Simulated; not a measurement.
# Cs2Zr2Ni2Se6, PBE: a self-consistent calculation at fixed positions

Program: an electronic-structure code (development build), plane waves with its own PAW datasets. The cell is a known structure type with other elements put in, then strained and with its atoms displaced. It was generated, and needn't be a real material.

## Input

Lengths are in Å, energies in eV and positions fractional. Keys for the starting density, mixing and convergence are left out.

```yaml
crystal:
  lattice:
    - [3.956307, -0.038578, -0.097598]
    - [2.056441, -8.066926, 0.075902]
    - [0.255435, 0.160826, -9.667189]
  atoms:
    - { symbol: Cs, position: [0.794061, 0.534386, 0.729569] }
    - { symbol: Cs, position: [0.272311, 0.488976, 0.266] }
    - { symbol: Zr, position: [0.014137, 0.015244, 0.004499] }
    - { symbol: Zr, position: [0.950605, 0.993094, 0.490147] }
    - { symbol: Ni, position: [0.47276, 0.025745, 0.797844] }
    - { symbol: Ni, position: [0.541111, 0.916499, 0.265546] }
    - { symbol: Se, position: [0.410005, 0.196641, 0.97416] }
    - { symbol: Se, position: [0.616632, 0.80254, 0.445208] }
    - { symbol: Se, position: [0.573853, 0.800496, 0.043144] }
    - { symbol: Se, position: [0.386892, 0.246991, 0.531827] }
    - { symbol: Se, position: [0.985472, 0.899561, 0.738752] }
    - { symbol: Se, position: [0.959581, 0.109508, 0.24692] }
kpoints:
  mp_grid: { grid: [5, 3, 2], shift: [0.0, 0.5, 0.0] }
magnetization:
  spin_polarized: false
scf:
  occupations: { method: fermi_dirac }
  lower_state_search: "off"
hamiltonian:
  pseudopotentials: { kind: paw }
  xc: pbe
basis:
  ecutwfc: 420
```

## Result

- Free energy: -64212.1570 eV per cell, -5351.0131 eV per atom (its zero depends on the PAW datasets)
- Energy extrapolated to zero smearing: -64212.0232 eV per cell
- Valence electrons: 174
- k-points at the start of the run: 16
- Spin: not polarised

Electrons near each atom are the smooth valence density's integral over a sphere (radii in Å: Cs 1.40, Zr 1.40, Ni 1.38, Se 1.40). The spheres may overlap, only waves up to 11 Å⁻¹ are summed, and the values aren't ionic charges.

| Atom | Electrons |
|---|---|
| Cs 1 | 6.71 |
| Cs 2 | 6.70 |
| Zr 3 | 10.41 |
| Zr 4 | 10.26 |
| Ni 5 | 18.14 |
| Ni 6 | 18.17 |
| Se 7 | 15.47 |
| Se 8 | 15.73 |
| Se 9 | 15.22 |
| Se 10 | 15.03 |
| Se 11 | 15.50 |
| Se 12 | 15.31 |

Long-wave Fourier components of the smooth valence density, as its integral over the cell times exp(-iG·r), in electrons:

| h k l | d, Å | Re | Im |
|---|---|---|---|
| 0 0 1 | 9.654 | 1.30 | -5.50 |
| 0 1 0 | 8.043 | 77.0 | 4.92 |
| 0 1 -1 | 6.282 | 4.01 | -1.86 |
| 0 1 1 | 6.082 | 13.5 | -3.56 |
| 0 0 2 | 4.827 | -1.71 | 10.6 |
| 0 1 -2 | 4.200 | -7.98 | -21.6 |
| 0 1 2 | 4.080 | -11.7 | 2.45 |
| 0 2 0 | 4.022 | 9.27 | 12.9 |
| 1 1 0 | 3.856 | -34.1 | 2.85 |
| 1 0 0 | 3.819 | -30.1 | 6.13 |
| 0 2 -1 | 3.756 | 2.76 | -21.3 |
| 0 2 1 | 3.670 | 6.12 | -4.48 |
| 1 1 1 | 3.635 | -18.9 | -10.4 |
| 1 0 1 | 3.624 | 0.73 | -1.01 |

This state isn't known to be the ground state.
